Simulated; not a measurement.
# As2I2Ca4Ge2Ag2Sr, a composed functional: a self-consistent calculation at fixed positions

Program: an electronic-structure code (development build), plane waves with its own PAW datasets. The cell is a stack of two films. It was generated, and needn't be a real material.

## Input

Lengths are in Å, energies in eV and positions fractional. Keys for the starting density, mixing and convergence are left out.

```yaml
crystal:
  lattice:
    - [4.397, 0.100845, 0.041453]
    - [2.351257, 6.648142, 0.029346]
    - [0.119015, 0.016338, 12.79541]
  atoms:
    - { symbol: As, position: [0.25338, 0.098571, 0.13246] }
    - { symbol: As, position: [0.833099, 0.0018, 0.458102] }
    - { symbol: I, position: [0.551047, 0.534264, 0.286315] }
    - { symbol: I, position: [0.06161, 0.481467, 0.632056] }
    - { symbol: Ca, position: [0.659732, 0.303222, 0.032665] }
    - { symbol: Ca, position: [0.206236, 0.232779, 0.36438] }
    - { symbol: Ca, position: [0.867378, 0.879749, 0.215488] }
    - { symbol: Ca, position: [0.429433, 0.774295, 0.549317] }
    - { symbol: Ge, position: [0.314388, 0.798525, 0.928813] }
    - { symbol: Ge, position: [0.681007, 0.129551, 0.710055] }
    - { symbol: Ag, position: [0.26774, 0.88844, 0.746114] }
    - { symbol: Ag, position: [0.697684, 0.026425, 0.890121] }
    - { symbol: Sr, position: [0.003475, 0.449542, 0.832197] }
kpoints:
  mp_grid: { grid: [5, 3, 2], shift: [0.0, 0.0, 0.0] }
magnetization:
  spin_polarized: false
scf:
  occupations: { method: fermi_dirac }
  lower_state_search: "off"
hamiltonian:
  pseudopotentials: { kind: paw }
  xc:
    exchange: { pbe: { weight: 1.0, kappa: 1.043, mu: 0.2631 } }
    correlation: { pbe: { weight: 1.0, beta: 0.0656 } }
basis:
  ecutwfc: 420
```

## Result

- Free energy: -59678.4447 eV per cell, -4590.6496 eV per atom (its zero depends on the PAW datasets)
- Energy extrapolated to zero smearing: -59678.3454 eV per cell
- Valence electrons: 180
- k-points at the start of the run: 16
- Spin: not polarised

Electrons near each atom are the smooth valence density's integral over a sphere (radii in Å: As 1.40, I 1.40, Ca 1.40, Ge 1.40, Ag 1.40, Sr 1.40). The spheres may overlap, only waves up to 11 Å⁻¹ are summed, and the values aren't ionic charges.

| Atom | Electrons |
|---|---|
| As 1 | 14.12 |
| As 2 | 14.07 |
| I 3 | 15.18 |
| I 4 | 15.29 |
| Ca 5 | 8.52 |
| Ca 6 | 8.44 |
| Ca 7 | 8.43 |
| Ca 8 | 8.51 |
| Ge 9 | 12.83 |
| Ge 10 | 12.79 |
| Ag 11 | 18.22 |
| Ag 12 | 18.22 |
| Sr 13 | 8.19 |

Long-wave Fourier components of the smooth valence density, as its integral over the cell times exp(-iG·r), in electrons:

| h k l | d, Å | Re | Im |
|---|---|---|---|
| 0 0 1 | 12.794 | 4.31 | 23.6 |
| 0 1 0 | 6.593 | 36.5 | -0.30 |
| 0 0 2 | 6.397 | -19.5 | 8.33 |
| 0 1 1 | 5.865 | 4.63 | 8.91 |
| 0 1 -1 | 5.856 | 24.0 | -17.0 |
| 0 1 2 | 4.595 | -1.06 | 9.43 |
| 0 1 -2 | 4.586 | 13.1 | -11.4 |
| 0 0 3 | 4.265 | 0.82 | 5.84 |
| 1 1 0 | 4.226 | 12.7 | 0.56 |
| 1 0 0 | 4.111 | -7.51 | -2.05 |
| 1 1 1 | 4.035 | -2.77 | -6.68 |
| 1 1 -1 | 3.991 | 13.8 | -2.33 |
| 1 0 1 | 3.933 | -8.64 | 3.28 |
| 1 0 -1 | 3.895 | -16.2 | -8.10 |

This state isn't known to be the ground state.
